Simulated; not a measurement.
# F6Rb2ScFe, a composed functional: a self-consistent calculation at fixed positions

Program: an electronic-structure code (development build), plane waves with its own PAW datasets. The cell is a known structure type with other elements put in, at an estimated volume. It was generated, and needn't be a real material.

## Input

Lengths are in Å, energies in eV and positions fractional. Keys for the starting density, mixing and convergence are left out.

```yaml
crystal:
  lattice:
    - [0.0, 4.24434339, 4.24434339]
    - [4.24434339, 0.0, 4.24434339]
    - [4.24434339, 4.24434339, 0.0]
  atoms:
    - { symbol: F, position: [0.78, 0.22, 0.22] }
    - { symbol: F, position: [0.22, 0.78, 0.22] }
    - { symbol: F, position: [0.22, 0.78, 0.78] }
    - { symbol: F, position: [0.78, 0.22, 0.78] }
    - { symbol: F, position: [0.22, 0.22, 0.78] }
    - { symbol: F, position: [0.78, 0.78, 0.22] }
    - { symbol: Rb, position: [0.25, 0.25, 0.25] }
    - { symbol: Rb, position: [0.75, 0.75, 0.75] }
    - { symbol: Sc, position: [0.5, 0.5, 0.5] }
    - { symbol: Fe, position: [0.0, 0.0, 0.0] }
  symmetry: { detect: false, time_reversal: true }
kpoints:
  mp_grid: { grid: [4, 4, 4], shift: [0.0, 0.0, 0.0] }
magnetization:
  spin_polarized: true
scf:
  occupations: { method: fermi_dirac }
  lower_state_search: "off"
hamiltonian:
  pseudopotentials: { kind: paw }
  xc:
    exchange: { pbe: { weight: 1.0, kappa: 1.237, mu: 0.1497 } }
    correlation: { pbe: 1.0 }
basis:
  ecutwfc: 420
```

## Result

- Free energy: -17852.1951 eV per cell, -1785.2195 eV per atom (its zero depends on the PAW datasets)
- Energy extrapolated to zero smearing: -17852.0969 eV per cell
- Valence electrons: 87
- k-points at the start of the run: 36
- Spin: collinear
- Total spin moment of the cell: about -3.0 μB

Electrons near each atom are the smooth valence density's integral over a sphere (radii in Å: F 0.96, Rb 1.40, Sc 1.40, Fe 1.40). The spheres may overlap, only waves up to 11 Å⁻¹ are summed, and the values aren't ionic charges. The spin moments are the program's own, from other spheres that don't overlap.

| Atom | Electrons | Spin moment, μB |
|---|---|---|
| F 1 | 6.74 | -0.06 |
| F 2 | 6.74 | -0.06 |
| F 3 | 6.74 | -0.06 |
| F 4 | 6.74 | -0.06 |
| F 5 | 6.74 | -0.06 |
| F 6 | 6.74 | -0.06 |
| Rb 7 | 7.48 | 0.01 |
| Rb 8 | 7.48 | 0.01 |
| Sc 9 | 9.44 | 0.64 |
| Fe 10 | 17.08 | -3.23 |

Long-wave Fourier components of the smooth valence density, as its integral over the cell times exp(-iG·r), in electrons:

| h k l | d, Å | Re | Im |
|---|---|---|---|
| 0 0 1 | 4.901 | 12.5 | 0.00 |
| 0 1 0 | 4.901 | 12.5 | 0.00 |
| 1 0 0 | 4.901 | 12.5 | 0.00 |
| 1 1 1 | 4.901 | 12.5 | 0.00 |
| 0 1 1 | 4.244 | 22.8 | 0.00 |
| 1 0 1 | 4.244 | 22.8 | 0.00 |
| 1 1 0 | 4.244 | 22.8 | 0.00 |
| 0 1 -1 | 3.001 | 16.6 | 0.00 |
| 1 0 -1 | 3.001 | 16.6 | 0.00 |
| 1 1 2 | 3.001 | 16.6 | 0.00 |
| 1 2 1 | 3.001 | 16.6 | 0.00 |
| 1 -1 0 | 3.001 | 16.6 | 0.00 |
| 2 1 1 | 3.001 | 16.6 | 0.00 |
| 0 1 2 | 2.559 | 3.12 | 0.00 |

This state isn't known to be the ground state.
